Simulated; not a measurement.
# I2SiAg, PBE: a self-consistent calculation at fixed positions

Program: an electronic-structure code (development build), plane waves with its own PAW datasets. The cell is a known structure type with other elements put in, at an estimated volume. It was generated, and needn't be a real material.

## Input

Lengths are in Å, energies in eV and positions fractional. Keys for the starting density, mixing and convergence are left out.

```yaml
crystal:
  lattice:
    - [3.327451, 0.0, 0.0]
    - [0.0, 4.319287, 0.0]
    - [0.0, 0.0, 7.332123]
  atoms:
    - { symbol: I, position: [0.5, 0.5, 0.779] }
    - { symbol: Si, position: [0.5, 0.0, 0.539] }
    - { symbol: Ag, position: [0.0, 0.5, 0.462] }
    - { symbol: I, position: [0.0, 0.0, 0.22] }
kpoints:
  mp_grid: { grid: [5, 4, 3], shift: [0.0, 0.5, 0.0] }
magnetization:
  spin_polarized: false
scf:
  occupations: { method: fermi_dirac }
  lower_state_search: "off"
hamiltonian:
  pseudopotentials: { kind: paw }
  xc: pbe
basis:
  ecutwfc: 420
```

## Result

- Free energy: -23249.5798 eV per cell, -5812.3950 eV per atom (its zero depends on the PAW datasets)
- Energy extrapolated to zero smearing: -23249.5516 eV per cell
- Valence electrons: 57
- k-points at the start of the run: 12
- Spin: not polarised

Electrons near each atom are the smooth valence density's integral over a sphere (radii in Å: I 1.40, Si 1.40, Ag 1.40). The spheres may overlap, only waves up to 11 Å⁻¹ are summed, and the values aren't ionic charges.

| Atom | Electrons |
|---|---|
| I 1 | 15.16 |
| Si 2 | 3.12 |
| Ag 3 | 18.17 |
| I 4 | 15.16 |

Long-wave Fourier components of the smooth valence density, as its integral over the cell times exp(-iG·r), in electrons:

| h k l | d, Å | Re | Im |
|---|---|---|---|
| 0 0 1 | 7.332 | -14.5 | -3.34 |
| 0 1 0 | 4.319 | -13.2 | 0.00 |
| 0 1 1 | 3.721 | 12.4 | -19.5 |
| 0 1 -1 | 3.721 | 12.4 | 19.5 |
| 0 0 2 | 3.666 | -7.79 | 5.63 |
| 1 0 0 | 3.328 | 12.3 | 0.00 |
| 1 0 1 | 3.030 | -11.3 | -23.2 |
| 1 0 -1 | 3.030 | -11.3 | 23.2 |
| 0 1 2 | 2.795 | -9.79 | -12.7 |
| 0 1 -2 | 2.795 | -9.79 | 12.7 |
| 1 1 0 | 2.636 | 5.91 | 0.00 |
| 1 -1 0 | 2.636 | 5.91 | 0.00 |
| 1 1 1 | 2.481 | 13.9 | 2.46 |
| 1 1 -1 | 2.481 | 13.9 | -2.46 |

This state isn't known to be the ground state.
